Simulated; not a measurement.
# Sb2Ho6Fe, PBE: a self-consistent calculation at fixed positions

Program: an electronic-structure code (development build), plane waves with its own PAW datasets. The cell is strained, with displaced atoms. It was generated, and needn't be a real material.

## Input

Lengths are in Å, energies in eV and positions fractional. Keys for the starting density, mixing and convergence are left out.

```yaml
crystal:
  lattice:
    - [8.089215, 0.001569, 0.002891]
    - [-4.043248, 6.89324, -0.008551]
    - [0.00148, -0.004201, 4.136887]
  atoms:
    - { symbol: Sb, position: [0.333398, 0.667568, 0.018145] }
    - { symbol: Sb, position: [0.662374, 0.333481, 0.01992] }
    - { symbol: Ho, position: [0.599978, 0.00049, 0.496093] }
    - { symbol: Ho, position: [0.404081, 0.39389, 0.486129] }
    - { symbol: Ho, position: [0.000326, 0.598374, 0.490511] }
    - { symbol: Fe, position: [0.007591, 0.99235, 0.500869] }
    - { symbol: Ho, position: [0.230972, 0.993781, 0.000476] }
    - { symbol: Ho, position: [0.76498, 0.754798, 0.98487] }
    - { symbol: Ho, position: [0.009284, 0.248762, 0.006081] }
kpoints:
  mp_grid: { grid: [3, 3, 4], shift: [0.0, 0.5, 0.5] }
magnetization:
  spin_polarized: false
scf:
  occupations: { method: fermi_dirac }
  lower_state_search: "off"
hamiltonian:
  pseudopotentials: { kind: paw }
  xc: pbe
basis:
  ecutwfc: 420
```

## Result

- Free energy: -85356.1239 eV per cell, -9484.0138 eV per atom (its zero depends on the PAW datasets)
- Energy extrapolated to zero smearing: -85354.1606 eV per cell
- Valence electrons: 172
- k-points at the start of the run: 18
- Spin: not polarised

Electrons near each atom are the smooth valence density's integral over a sphere (radii in Å: Sb 1.40, Ho 1.40, Fe 1.40). The spheres may overlap, only waves up to 11 Å⁻¹ are summed, and the values aren't ionic charges.

| Atom | Electrons |
|---|---|
| Sb 1 | 13.32 |
| Sb 2 | 13.34 |
| Ho 3 | 18.95 |
| Ho 4 | 18.98 |
| Ho 5 | 18.99 |
| Fe 6 | 15.63 |
| Ho 7 | 19.11 |
| Ho 8 | 19.06 |
| Ho 9 | 19.04 |

Long-wave Fourier components of the smooth valence density, as its integral over the cell times exp(-iG·r), in electrons:

| h k l | d, Å | Re | Im |
|---|---|---|---|
| 1 0 0 | 6.978 | 12.3 | -1.62 |
| 1 -1 0 | 6.976 | 11.6 | -3.96 |
| 0 1 0 | 6.894 | 9.96 | 0.71 |
| 0 0 1 | 4.137 | 8.81 | -4.54 |
| 2 -1 0 | 4.045 | 2.07 | -5.40 |
| 1 1 0 | 3.997 | -0.18 | 4.46 |
| 1 -2 0 | 3.995 | -0.45 | 2.85 |
| 1 -1 1 | 3.561 | 4.41 | 3.31 |
| 1 0 -1 | 3.559 | 6.81 | -2.14 |
| 1 0 1 | 3.558 | 2.93 | 0.59 |
| 1 -1 -1 | 3.556 | 4.17 | -1.44 |
| 0 1 -1 | 3.550 | 4.39 | -2.10 |
| 0 1 1 | 3.544 | -0.38 | 3.25 |
| 2 0 0 | 3.489 | 13.3 | -4.25 |

This state isn't known to be the ground state.
